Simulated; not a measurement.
# Al11Mn4, PBE +U: a self-consistent calculation at fixed positions

Program: an electronic-structure code (development build), plane waves with its own PAW datasets. The cell is a slab in vacuum. It was generated, and needn't be a real material.

## Input

Lengths are in Å, energies in eV and positions fractional. Keys for the starting density, mixing and convergence are left out.

```yaml
crystal:
  lattice:
    - [5.144484, 0.0, 0.0]
    - [-0.052252, -9.196841, 0.0]
    - [0.0, 0.0, 21.61797631]
  atoms:
    - { symbol: Al, position: [0.1603, 0.355443, 0.40488072] }
    - { symbol: Al, position: [0.717844, 0.54318, 0.53053792] }
    - { symbol: Al, position: [0.954774, 0.942865, 0.46415884] }
    - { symbol: Al, position: [0.442325, 0.078754, 0.44476982] }
    - { symbol: Al, position: [0.447915, 0.79755, 0.49237817] }
    - { symbol: Mn, position: [0.64839, 0.364122, 0.4368276], spin: 4.5 }
    - { symbol: Mn, position: [0.222485, 0.527101, 0.50248815], spin: 4.5 }
    - { symbol: Al, position: [0.985365, 0.249152, 0.50370225] }
    - { symbol: Al, position: [0.906839, 0.651276, 0.43022407] }
    - { symbol: Al, position: [0.720481, 0.996538, 0.5851086] }
    - { symbol: Al, position: [0.051145, 0.743241, 0.56967101] }
    - { symbol: Mn, position: [0.222935, 0.025065, 0.55576604], spin: -4.5 }
    - { symbol: Mn, position: [0.540113, 0.706402, 0.60680871], spin: 4.5 }
    - { symbol: Al, position: [0.481422, 0.262813, 0.54051581] }
    - { symbol: Al, position: [0.428379, 0.614416, 0.39319129] }
kpoints:
  mp_grid: { grid: [4, 2, 1], shift: [0.5, 0.0, 0.0] }
magnetization:
  spin_polarized: true
scf:
  occupations: { method: fermi_dirac, width: 0.0638 }
hamiltonian:
  pseudopotentials: { kind: paw }
  xc: pbe
  hubbard:
    sites: [{ species: Mn, l: d, u_eff: 6.44 }]
    projectors: all-electron-ortho-atomic
efield:
  axis: 3
  dipole_correction: true
  amplitude: 0.23
basis:
  ecutwfc: 420
```

## Result

- Free energy: -21490.5999 eV per cell, -1432.7067 eV per atom (its zero depends on the PAW datasets)
- Energy extrapolated to zero smearing: -21490.5454 eV per cell
- Valence electrons: 93
- k-points at the start of the run: 4
- Spin: collinear
- Total spin moment of the cell: about 9.2 μB

Electrons near each atom are the smooth valence density's integral over a sphere (radii in Å: Al 1.40, Mn 1.40). The spheres may overlap, only waves up to 11 Å⁻¹ are summed, and the values aren't ionic charges. The spin moments are the program's own, from other spheres that don't overlap.

| Atom | Electrons | Spin moment, μB |
|---|---|---|
| Al 1 | 2.09 | -0.04 |
| Al 2 | 2.37 | -0.07 |
| Al 3 | 2.01 | 0.02 |
| Al 4 | 1.97 | 0.00 |
| Al 5 | 2.16 | -0.02 |
| Mn 6 | 14.19 | 4.21 |
| Mn 7 | 14.28 | 4.16 |
| Al 8 | 2.23 | 0.00 |
| Al 9 | 2.12 | -0.04 |
| Al 10 | 1.96 | 0.05 |
| Al 11 | 2.16 | -0.04 |
| Mn 12 | 14.23 | -4.17 |
| Mn 13 | 13.95 | 4.31 |
| Al 14 | 2.17 | 0.01 |
| Al 15 | 2.02 | -0.01 |

Long-wave Fourier components of the smooth valence density, as the integral over the cell of the density times exp(-iG·r), in electrons:

| h k l | d, Å | Re | Im |
|---|---|---|---|
| 0 0 1 | 21.618 | -83.6 | 6.33 |
| 0 0 2 | 10.809 | 59.7 | -10.0 |
| 0 1 0 | 9.197 | -13.0 | 5.13 |
| 0 1 1 | 8.463 | 0.23 | 5.07 |
| 0 1 -1 | 8.463 | 23.5 | -10.6 |
| 0 0 3 | 7.206 | -30.7 | 9.61 |
| 0 1 2 | 7.005 | 9.45 | -16.7 |
| 0 1 -2 | 7.005 | -27.9 | 11.0 |
| 0 1 3 | 5.672 | -12.1 | 25.4 |
| 0 1 -3 | 5.672 | 25.4 | -9.04 |
| 0 0 4 | 5.404 | 6.34 | -5.43 |
| 1 0 0 | 5.144 | -15.5 | -11.1 |
| 1 0 1 | 5.005 | 17.0 | 7.87 |
| 1 0 -1 | 5.005 | 7.46 | 15.3 |

A later search on this cell and these settings reached a lower state, so the state above isn't the ground state.
